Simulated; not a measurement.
# Hf4Cu2H, PBE: a self-consistent calculation at fixed positions

Program: an electronic-structure code (development build), plane waves with its own PAW datasets. The cell is a crystal's, with a point defect. It was generated, and needn't be a real material.

## Input

Lengths are in Å, energies in eV and positions fractional. Keys for the starting density, mixing and convergence are left out.

```yaml
crystal:
  lattice:
    - [-1.572318, 1.596548, 5.735432]
    - [3.208484, 0.019054, 0.012752]
    - [0.038108, 6.381729, 0.012119]
  atoms:
    - { symbol: Hf, position: [0.644277, 0.331824, 0.35737] }
    - { symbol: Hf, position: [0.650192, 0.326002, 0.874189] }
    - { symbol: Hf, position: [0.323134, 0.632862, 0.178618] }
    - { symbol: Hf, position: [0.349174, 0.720979, 0.685841] }
    - { symbol: Cu, position: [0.978199, 0.017986, 0.003533] }
    - { symbol: Cu, position: [0.01775, 0.979485, 0.486794] }
    - { symbol: H, position: [0.696515, 0.009306, 0.093691] }
kpoints:
  mp_grid: { grid: [3, 6, 3], shift: [0.0, 0.0, 0.5] }
magnetization:
  spin_polarized: false
scf:
  occupations: { method: fermi_dirac, width: 0.0262 }
  lower_state_search: "off"
hamiltonian:
  pseudopotentials: { kind: paw }
  xc: pbe
basis:
  ecutwfc: 420
```

## Result

- Free energy: -76150.9359 eV per cell, -10878.7051 eV per atom (its zero depends on the PAW datasets)
- Energy extrapolated to zero smearing: -76150.9314 eV per cell
- Valence electrons: 143
- k-points at the start of the run: 28
- Spin: not polarised

Electrons near each atom are the smooth valence density's integral over a sphere (radii in Å: Hf 1.40, Cu 1.40, H 0.66). The spheres may overlap, only waves up to 11 Å⁻¹ are summed, and the values aren't ionic charges.

| Atom | Electrons |
|---|---|
| Hf 1 | 24.15 |
| Hf 2 | 24.23 |
| Hf 3 | 24.12 |
| Hf 4 | 24.08 |
| Cu 5 | 18.61 |
| Cu 6 | 18.42 |
| H 7 | 0.77 |

Long-wave Fourier components of the smooth valence density, as the integral over the cell of the density times exp(-iG·r), in electrons:

| h k l | d, Å | Re | Im |
|---|---|---|---|
| 0 0 1 | 6.142 | 3.57 | -3.54 |
| 1 0 0 | 5.739 | -16.7 | -1.31 |
| 1 0 1 | 4.910 | -0.20 | 1.80 |
| 1 0 -1 | 3.720 | 0.13 | 7.62 |
| 0 1 0 | 3.096 | -1.90 | -0.50 |
| 1 -1 0 | 3.083 | -5.11 | -2.21 |
| 1 0 2 | 3.077 | -6.17 | 11.8 |
| 0 0 2 | 3.071 | 2.30 | 9.56 |
| 2 0 1 | 2.921 | -8.49 | 7.79 |
| 2 0 0 | 2.869 | 2.61 | -2.68 |
| 0 1 1 | 2.861 | -8.13 | 0.52 |
| 1 -1 1 | 2.829 | 1.88 | 1.72 |
| 1 -1 -1 | 2.688 | -1.15 | 14.7 |
| 0 1 -1 | 2.678 | 1.26 | -11.9 |

This state isn't known to be the ground state.
